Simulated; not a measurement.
# YSi2Pt2, HSE06: a self-consistent calculation at fixed positions

Program: an electronic-structure code (development build), plane waves with its own PAW datasets. The cell is strained, with displaced atoms. It was generated, and needn't be a real material.

## Input

Lengths are in Å, energies in eV and positions fractional. Keys for the starting density, mixing and convergence are left out.

```yaml
crystal:
  lattice:
    - [0.003827, 3.943514, 0.046895]
    - [4.009566, 0.003827, 0.003925]
    - [2.002067, 1.918365, -4.722942]
  atoms:
    - { symbol: "Y", position: [0.993242, 0.013568, 0.010803] }
    - { symbol: Si, position: [0.376612, 0.393311, 0.262412] }
    - { symbol: Si, position: [0.639832, 0.63903, 0.75346] }
    - { symbol: Pt, position: [0.745826, 0.231684, 0.514833] }
    - { symbol: Pt, position: [0.261964, 0.760743, 0.501761] }
kpoints:
  mp_grid: { grid: [3, 3, 2], shift: [0, 0, 0] }
magnetization:
  spin_polarized: false
scf:
  occupations: { method: fermi_dirac }
hamiltonian:
  pseudopotentials: { kind: paw }
  xc: hse06
basis:
  ecutwfc: 420
```

## Result

The hybrid ran on the mesh above. Its free energy and density were then corrected to a 5×5×4 mesh, by adding the change that a PBE run showed between the two meshes.

- Free energy: -30178.4497 eV per cell, -6035.6899 eV per atom (its zero depends on the PAW datasets)
- Valence electrons: 55
- k-points at the start of the run: 10
- Spin: not polarised

Electrons near each atom are the smooth valence density's integral over a sphere (radii in Å: Y 1.40, Si 1.40, Pt 1.40). The spheres may overlap, only waves up to 11 Å⁻¹ are summed, and the values aren't ionic charges.

| Atom | Electrons |
|---|---|
| Y 1 | 8.98 |
| Si 2 | 4.44 |
| Si 3 | 4.47 |
| Pt 4 | 17.72 |
| Pt 5 | 17.72 |

Long-wave Fourier components of the smooth valence density, as its integral over the cell times exp(-iG·r), in electrons:

| h k l | d, Å | Re | Im |
|---|---|---|---|
| 0 0 1 | 4.747 | -21.3 | 0.99 |
| 0 1 0 | 3.696 | 6.32 | -0.24 |
| 0 1 1 | 3.691 | 2.77 | -0.60 |
| 1 0 0 | 3.672 | 2.80 | 0.44 |
| 1 0 1 | 3.611 | 4.20 | 0.07 |
| 1 1 1 | 2.814 | -13.9 | 0.14 |
| 1 -1 0 | 2.809 | -13.9 | 1.72 |
| 1 0 -1 | 2.497 | 6.55 | 0.49 |
| 0 1 -1 | 2.487 | 2.50 | -0.30 |
| 0 1 2 | 2.482 | 4.89 | -1.08 |
| 1 0 2 | 2.440 | 5.16 | -0.55 |
| 1 1 0 | 2.440 | 21.1 | -0.15 |
| 1 -1 -1 | 2.434 | 21.0 | 0.79 |
| 1 1 2 | 2.402 | 20.6 | -2.42 |

This state isn't known to be the ground state.
